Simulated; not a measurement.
# N2Sc2Cr2, PBEsol: a self-consistent calculation at fixed positions

Program: an electronic-structure code (development build), plane waves with its own PAW datasets. The cell is a known structure type with other elements put in, then strained and with its atoms displaced. It was generated, and needn't be a real material.

## Input

Lengths are in Å, energies in eV and positions fractional. Keys for the starting density, mixing and convergence are left out.

```yaml
crystal:
  lattice:
    - [3.182501, 0.067591, -0.045866]
    - [0.067591, 3.101866, 0.032631]
    - [-0.111623, 0.079412, 7.905345]
  atoms:
    - { symbol: "N", position: [0.016419, 0.568388, 0.332834] }
    - { symbol: "N", position: [0.499366, 0.923599, 0.644711] }
    - { symbol: Sc, position: [0.982089, 0.495253, 0.684295] }
    - { symbol: Sc, position: [0.508026, 0.039917, 0.332747] }
    - { symbol: Cr, position: [0.991774, 0.504701, 0.097408] }
    - { symbol: Cr, position: [0.491022, 0.935611, 0.951617] }
kpoints:
  mp_grid: { grid: [6, 6, 3], shift: [0.0, 0.5, 0.5] }
magnetization:
  spin_polarized: false
scf:
  occupations: { method: fermi_dirac }
  lower_state_search: "off"
hamiltonian:
  pseudopotentials: { kind: paw }
  xc: pbesol
basis:
  ecutwfc: 420
```

## Result

- Free energy: -11683.5969 eV per cell, -1947.2661 eV per atom (its zero depends on the PAW datasets)
- Energy extrapolated to zero smearing: -11683.5525 eV per cell
- Valence electrons: 60
- k-points at the start of the run: 54
- Spin: not polarised

Electrons near each atom are the smooth valence density's integral over a sphere (radii in Å: N 1.02, Sc 1.40, Cr 1.40). The spheres may overlap, only waves up to 11 Å⁻¹ are summed, and the values aren't ionic charges.

| Atom | Electrons |
|---|---|
| N 1 | 4.94 |
| N 2 | 4.82 |
| Sc 3 | 9.90 |
| Sc 4 | 9.93 |
| Cr 5 | 13.91 |
| Cr 6 | 13.45 |

Long-wave Fourier components of the smooth valence density, as its integral over the cell times exp(-iG·r), in electrons:

| h k l | d, Å | Re | Im |
|---|---|---|---|
| 0 0 1 | 7.902 | 9.01 | -3.48 |
| 0 0 2 | 3.951 | 0.54 | -3.59 |
| 1 0 0 | 3.179 | -0.09 | 0.66 |
| 0 1 0 | 3.099 | -1.04 | 5.45 |
| 1 0 -1 | 2.980 | 0.02 | 2.17 |
| 1 0 1 | 2.920 | -0.47 | -2.84 |
| 0 1 1 | 2.906 | -2.38 | 4.71 |
| 0 1 -1 | 2.864 | 1.77 | 0.98 |
| 0 0 3 | 2.634 | 20.0 | -2.02 |
| 1 0 -2 | 2.513 | -6.71 | 14.8 |
| 0 1 2 | 2.464 | 4.72 | 17.9 |
| 1 0 2 | 2.442 | -4.35 | -15.7 |
| 0 1 -2 | 2.413 | 5.22 | -12.5 |
| 1 1 0 | 2.269 | -27.8 | -2.59 |

This state isn't known to be the ground state.
